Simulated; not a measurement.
# CeYb, a composed functional: a self-consistent calculation at fixed positions

Program: an electronic-structure code (development build), plane waves with its own PAW datasets. The cell is a known structure type with other elements put in, at an estimated volume. It was generated, and needn't be a real material.

## Input

Lengths are in Å, energies in eV and positions fractional. Keys for the starting density, mixing and convergence are left out.

```yaml
crystal:
  lattice:
    - [3.74194128, 0.0, 0.0]
    - [0.0, 3.74194128, 0.0]
    - [0.0, 0.0, 3.74194128]
  atoms:
    - { symbol: Ce, position: [0.5, 0.5, 0.5] }
    - { symbol: Yb, position: [0.0, 0.0, 0.0] }
kpoints:
  mp_grid: { grid: [5, 5, 5], shift: [0.5, 0.5, 0.5] }
magnetization:
  spin_polarized: false
scf:
  occupations: { method: fermi_dirac }
  lower_state_search: "off"
hamiltonian:
  pseudopotentials: { kind: paw }
  xc: { exchange: rpw86, correlation: vwn5 }
basis:
  ecutwfc: 420
```

## Result

- Free energy: -20645.8177 eV per cell, -10322.9089 eV per atom (its zero depends on the PAW datasets)
- Energy extrapolated to zero smearing: -20645.7147 eV per cell
- Valence electrons: 36
- k-points at the start of the run: 10
- Spin: not polarised

Electrons near each atom are the smooth valence density's integral over a sphere (radii in Å: Ce 1.40, Yb 1.40). The spheres may overlap, only waves up to 11 Å⁻¹ are summed, and the values aren't ionic charges.

| Atom | Electrons |
|---|---|
| Ce 1 | 9.59 |
| Yb 2 | 22.29 |

Long-wave Fourier components of the smooth valence density, as its integral over the cell times exp(-iG·r), in electrons:

| h k l | d, Å | Re | Im |
|---|---|---|---|
| 0 0 1 | 3.742 | 12.1 | 0.00 |
| 0 1 0 | 3.742 | 12.1 | 0.00 |
| 1 0 0 | 3.742 | 12.1 | 0.00 |
| 0 1 1 | 2.646 | 18.7 | 0.00 |
| 0 1 -1 | 2.646 | 18.7 | 0.00 |
| 1 0 1 | 2.646 | 18.7 | 0.00 |
| 1 0 -1 | 2.646 | 18.7 | 0.00 |
| 1 1 0 | 2.646 | 18.7 | 0.00 |
| 1 -1 0 | 2.646 | 18.7 | 0.00 |
| 1 1 1 | 2.160 | 10.7 | 0.00 |
| 1 1 -1 | 2.160 | 10.7 | 0.00 |
| 1 -1 1 | 2.160 | 10.7 | 0.00 |
| 1 -1 -1 | 2.160 | 10.7 | 0.00 |
| 0 0 2 | 1.871 | 12.2 | 0.00 |

This state isn't known to be the ground state.
